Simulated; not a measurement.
# Mg2Sb2Sr, a composed functional: a self-consistent calculation at fixed positions

Program: an electronic-structure code (development build), plane waves with its own PAW datasets. The cell is strained, with displaced atoms. It was generated, and needn't be a real material.

## Input

Lengths are in Å, energies in eV and positions fractional. Keys for the starting density, mixing and convergence are left out.

```yaml
crystal:
  lattice:
    - [4.666752, 0.008295, 0.002286]
    - [-2.326192, 4.07319, 0.000511]
    - [0.003809, 0.003183, 7.822857]
  atoms:
    - { symbol: Mg, position: [0.326465, 0.666303, 0.622637] }
    - { symbol: Mg, position: [0.674422, 0.333703, 0.377601] }
    - { symbol: Sb, position: [0.320919, 0.671163, 0.250774] }
    - { symbol: Sb, position: [0.668719, 0.330556, 0.756107] }
    - { symbol: Sr, position: [0.001653, 0.987078, 0.004194] }
kpoints:
  mp_grid: { grid: [5, 5, 3], shift: [0.0, 0.0, 0.0] }
magnetization:
  spin_polarized: false
scf:
  occupations: { method: gaussian, width: 0.0741 }
  lower_state_search: "off"
hamiltonian:
  pseudopotentials: { kind: paw }
  xc: { exchange: { rpbe: 0.64, pbe: 0.36 }, correlation: pbe }
basis:
  ecutwfc: 420
```

## Result

- Free energy: -20383.5542 eV per cell, -4076.7108 eV per atom (its zero depends on the PAW datasets)
- Energy extrapolated to zero smearing: -20383.5542 eV per cell
- Valence electrons: 60
- k-points at the start of the run: 38
- Spin: not polarised

Electrons near each atom are the smooth valence density's integral over a sphere (radii in Å: Mg 1.40, Sb 1.40, Sr 1.40). The spheres may overlap, only waves up to 11 Å⁻¹ are summed, and the values aren't ionic charges.

| Atom | Electrons |
|---|---|
| Mg 1 | 8.86 |
| Mg 2 | 8.87 |
| Sb 3 | 13.28 |
| Sb 4 | 13.26 |
| Sr 5 | 8.03 |

Long-wave Fourier components of the smooth valence density, as its integral over the cell times exp(-iG·r), in electrons:

| h k l | d, Å | Re | Im |
|---|---|---|---|
| 0 0 1 | 7.823 | -4.26 | -0.21 |
| 0 1 0 | 4.077 | -12.5 | 0.57 |
| 1 0 0 | 4.057 | -11.3 | -0.38 |
| 1 -1 0 | 4.044 | -14.7 | -1.01 |
| 0 0 2 | 3.911 | -15.2 | 0.62 |
| 0 1 1 | 3.617 | 19.8 | -0.17 |
| 0 1 -1 | 3.615 | 1.98 | 0.32 |
| 1 0 1 | 3.603 | 1.58 | -0.46 |
| 1 0 -1 | 3.599 | 19.2 | 1.08 |
| 1 -1 1 | 3.593 | 19.3 | -0.36 |
| 1 -1 -1 | 3.592 | 3.16 | -1.43 |
| 0 1 2 | 2.824 | 24.5 | -0.33 |
| 0 1 -2 | 2.821 | -0.25 | 0.84 |
| 1 0 2 | 2.817 | -0.87 | -0.29 |

This state isn't known to be the ground state.
